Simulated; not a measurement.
# CaOs2H2, r2SCAN: a self-consistent calculation at fixed positions

Program: an electronic-structure code (development build), plane waves with its own PAW datasets. The cell is a known structure type with other elements put in, at an estimated volume. It was generated, and needn't be a real material.

## Input

Lengths are in Å, energies in eV and positions fractional. Keys for the starting density, mixing and convergence are left out.

```yaml
crystal:
  lattice:
    - [0.0, 3.790292, 0.0]
    - [3.790292, 0.0, 0.0]
    - [1.895146, 1.895146, -4.441041]
  atoms:
    - { symbol: Ca, position: [0.0, 0.0, 0.0] }
    - { symbol: Os, position: [0.75, 0.25, 0.5] }
    - { symbol: Os, position: [0.25, 0.75, 0.5] }
    - { symbol: H, position: [0.375, 0.375, 0.25] }
    - { symbol: H, position: [0.625, 0.625, 0.75] }
kpoints:
  mp_grid: { grid: [5, 5, 4], shift: [0.5, 0.5, 0.0] }
magnetization:
  spin_polarized: false
scf:
  occupations: { method: fermi_dirac }
  lower_state_search: "off"
hamiltonian:
  pseudopotentials: { kind: paw }
  xc: r2scan
basis:
  ecutwfc: 500
```

## Result

- Free energy: -24645.6910 eV per cell, -4929.1382 eV per atom (its zero depends on the PAW datasets)
- Energy extrapolated to zero smearing: -24645.6392 eV per cell
- Valence electrons: 44
- k-points at the start of the run: 33
- Spin: not polarised

Electrons near each atom are the smooth valence density's integral over a sphere (radii in Å: Ca 1.40, Os 1.40, H 0.66). The spheres may overlap, only waves up to 11 Å⁻¹ are summed, and the values aren't ionic charges.

| Atom | Electrons |
|---|---|
| Ca 1 | 8.74 |
| Os 2 | 14.91 |
| Os 3 | 14.91 |
| H 4 | 0.55 |
| H 5 | 0.55 |

Long-wave Fourier components of the smooth valence density, as its integral over the cell times exp(-iG·r), in electrons:

| h k l | d, Å | Re | Im |
|---|---|---|---|
| 0 0 1 | 4.441 | -17.1 | 0.00 |
| 0 1 0 | 3.486 | 5.41 | 0.00 |
| 1 0 0 | 3.486 | 5.41 | 0.00 |
| 0 1 1 | 3.486 | 5.41 | 0.00 |
| 1 0 1 | 3.486 | 5.41 | 0.00 |
| 1 1 1 | 2.680 | -9.84 | 0.00 |
| 1 -1 0 | 2.680 | -9.84 | 0.00 |
| 0 1 2 | 2.333 | 5.01 | 0.00 |
| 0 1 -1 | 2.333 | 5.01 | 0.00 |
| 1 0 2 | 2.333 | 5.01 | 0.00 |
| 1 0 -1 | 2.333 | 5.01 | 0.00 |
| 1 1 0 | 2.295 | 17.2 | 0.00 |
| 1 1 2 | 2.295 | 17.2 | 0.00 |
| 1 -1 1 | 2.295 | 17.2 | 0.00 |

This state isn't known to be the ground state.
